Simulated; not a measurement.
# C8V2F2, a composed functional +U: a self-consistent calculation at fixed positions

Program: an electronic-structure code (development build), plane waves with its own PAW datasets. The cell is a known structure type with other elements put in, at an estimated volume. It was generated, and needn't be a real material.

## Input

Lengths are in Å, energies in eV and positions fractional. Keys for the starting density, mixing and convergence are left out.

```yaml
crystal:
  lattice:
    - [2.466693, 3.665337, 0.0]
    - [2.466693, -3.665337, 0.0]
    - [0.0, 0.0, -5.926457]
  atoms:
    - { symbol: C, position: [0.2449, 0.7551, 0.9511] }
    - { symbol: C, position: [0.7551, 0.2449, 0.4511] }
    - { symbol: C, position: [0.7551, 0.2449, 0.0489] }
    - { symbol: C, position: [0.2449, 0.7551, 0.5489] }
    - { symbol: V, position: [0.0, 0.0, 0.0] }
    - { symbol: V, position: [0.0, 0.0, 0.5] }
    - { symbol: C, position: [0.7118, 0.7756, 0.75] }
    - { symbol: C, position: [0.2882, 0.2244, 0.25] }
    - { symbol: C, position: [0.7756, 0.7118, 0.25] }
    - { symbol: C, position: [0.2244, 0.2882, 0.75] }
    - { symbol: F, position: [0.351, 0.649, 0.75] }
    - { symbol: F, position: [0.649, 0.351, 0.25] }
kpoints:
  mp_grid: { grid: [5, 5, 3], shift: [0.0, 0.0, 0.0] }
magnetization:
  spin_polarized: false
scf:
  occupations: { method: methfessel_paxton, width: 0.0968 }
  lower_state_search: "off"
hamiltonian:
  pseudopotentials: { kind: paw }
  xc: { exchange: r2scan, correlation: pbe }
  hubbard:
    projectors: all-electron-ortho-atomic
    sites: [{ species: V, l: d, u_eff: 2.57 }]
basis:
  ecutwfc: 500
```

## Result

- Free energy: -9409.8086 eV per cell, -784.1507 eV per atom (its zero depends on the PAW datasets)
- Energy extrapolated to zero smearing: -9409.8077 eV per cell
- Valence electrons: 72
- k-points at the start of the run: 18
- Spin: not polarised

Electrons near each atom are the smooth valence density's integral over a sphere (radii in Å: C 1.06, V 1.40, F 0.96). The spheres may overlap, only waves up to 11 Å⁻¹ are summed, and the values aren't ionic charges.

| Atom | Electrons |
|---|---|
| C 1 | 3.98 |
| C 2 | 3.98 |
| C 3 | 3.98 |
| C 4 | 3.98 |
| V 5 | 14.04 |
| V 6 | 14.04 |
| C 7 | 3.97 |
| C 8 | 3.97 |
| C 9 | 3.97 |
| C 10 | 3.97 |
| F 11 | 7.23 |
| F 12 | 7.23 |

Eigenvalues of the Hubbard occupation matrices (for one spin):

- V 5 3d: 0.27 0.34 0.40 0.43 0.45
- V 6 3d: 0.27 0.34 0.40 0.43 0.45

Long-wave Fourier components of the smooth valence density, as its integral over the cell times exp(-iG·r), in electrons:

| h k l | d, Å | Re | Im |
|---|---|---|---|
| 0 1 0 | 4.093 | 13.2 | 0.00 |
| 1 0 0 | 4.093 | 13.2 | 0.00 |
| 1 -1 0 | 3.665 | 15.1 | 0.00 |
| 0 1 1 | 3.368 | -11.3 | 0.00 |
| 0 1 -1 | 3.368 | 11.3 | 0.00 |
| 1 0 1 | 3.368 | 11.3 | 0.00 |
| 1 0 -1 | 3.368 | -11.3 | 0.00 |
| 1 -1 1 | 3.117 | -12.8 | 0.00 |
| 1 -1 -1 | 3.117 | 12.8 | 0.00 |
| 0 0 2 | 2.963 | 5.38 | 0.00 |
| 1 1 0 | 2.467 | 22.8 | 0.00 |
| 0 1 2 | 2.400 | 19.2 | 0.00 |
| 0 1 -2 | 2.400 | 19.2 | 0.00 |
| 1 0 2 | 2.400 | 19.2 | 0.00 |

This state isn't known to be the ground state.
